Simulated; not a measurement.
# As2O6Ba6B2, a composed functional: a self-consistent calculation at fixed positions

Program: an electronic-structure code (development build), plane waves with its own PAW datasets. The cell is strained, with displaced atoms. It was generated, and needn't be a real material.

## Input

Lengths are in Å, energies in eV and positions fractional. Keys for the starting density, mixing and convergence are left out.

```yaml
crystal:
  lattice:
    - [5.530197, 0.006299, 0.01212]
    - [-2.759644, 4.776245, -0.000949]
    - [0.02983, 0.014526, 13.810054]
  atoms:
    - { symbol: As, position: [0.006314, 0.006388, 0.000859] }
    - { symbol: As, position: [0.99224, 0.000283, 0.510422] }
    - { symbol: O, position: [0.518299, 0.037237, 0.252443] }
    - { symbol: O, position: [0.477514, 0.506122, 0.748714] }
    - { symbol: O, position: [0.948033, 0.478657, 0.246496] }
    - { symbol: O, position: [0.471362, 0.943211, 0.755207] }
    - { symbol: O, position: [0.534269, 0.49002, 0.243984] }
    - { symbol: O, position: [0.041319, 0.511325, 0.750597] }
    - { symbol: Ba, position: [0.348436, 0.676854, 0.100427] }
    - { symbol: Ba, position: [0.661236, 0.312414, 0.598751] }
    - { symbol: Ba, position: [0.332516, 0.665643, 0.396679] }
    - { symbol: Ba, position: [0.691727, 0.336062, 0.902281] }
    - { symbol: B, position: [0.353149, 0.680787, 0.748077] }
    - { symbol: B, position: [0.687071, 0.335005, 0.250893] }
    - { symbol: Ba, position: [0.003197, 0.004562, 0.258625] }
    - { symbol: Ba, position: [0.003135, 0.001857, 0.753453] }
kpoints:
  mp_grid: { grid: [4, 4, 2], shift: [0.0, 0.5, 0.0] }
magnetization:
  spin_polarized: false
scf:
  occupations: { method: fermi_dirac }
  lower_state_search: "off"
hamiltonian:
  pseudopotentials: { kind: paw }
  xc:
    exchange: { pbe: { weight: 1.0, kappa: 1.144, mu: 0.2202 } }
    correlation: lyp
basis:
  ecutwfc: 420
```

## Result

- Free energy: -49176.0611 eV per cell, -3073.5038 eV per atom (its zero depends on the PAW datasets)
- Energy extrapolated to zero smearing: -49176.0609 eV per cell
- Valence electrons: 132
- k-points at the start of the run: 16
- Spin: not polarised

Electrons near each atom are the smooth valence density's integral over a sphere (radii in Å: As 1.40, O 0.95, Ba 1.40, B 1.15). The spheres may overlap, only waves up to 11 Å⁻¹ are summed, and the values aren't ionic charges.

| Atom | Electrons |
|---|---|
| As 1 | 14.07 |
| As 2 | 14.08 |
| O 3 | 5.84 |
| O 4 | 5.82 |
| O 5 | 6.00 |
| O 6 | 5.99 |
| O 7 | 5.80 |
| O 8 | 5.79 |
| Ba 9 | 7.37 |
| Ba 10 | 7.37 |
| Ba 11 | 7.37 |
| Ba 12 | 7.37 |
| B 13 | 5.27 |
| B 14 | 5.41 |
| Ba 15 | 7.42 |
| Ba 16 | 7.43 |

Long-wave Fourier components of the smooth valence density, as the integral over the cell of the density times exp(-iG·r), in electrons:

| h k l | d, Å | Re | Im |
|---|---|---|---|
| 0 0 1 | 13.810 | 0.28 | 0.59 |
| 0 0 2 | 6.905 | -17.8 | -1.00 |
| 1 0 0 | 4.792 | 13.1 | 1.14 |
| 1 -1 0 | 4.782 | 11.9 | 1.51 |
| 0 1 0 | 4.779 | 13.6 | -0.68 |
| 0 0 3 | 4.603 | 0.14 | 2.39 |
| 1 0 1 | 4.534 | -2.11 | 0.84 |
| 1 -1 1 | 4.523 | 2.14 | 0.02 |
| 1 0 -1 | 4.520 | 2.32 | -1.72 |
| 0 1 1 | 4.519 | 3.32 | 0.98 |
| 1 -1 -1 | 4.515 | -2.72 | -0.94 |
| 0 1 -1 | 4.514 | -4.83 | -0.81 |
| 1 0 2 | 3.946 | 22.9 | 0.42 |
| 1 -1 2 | 3.936 | 22.1 | -1.43 |

This state isn't known to be the ground state.
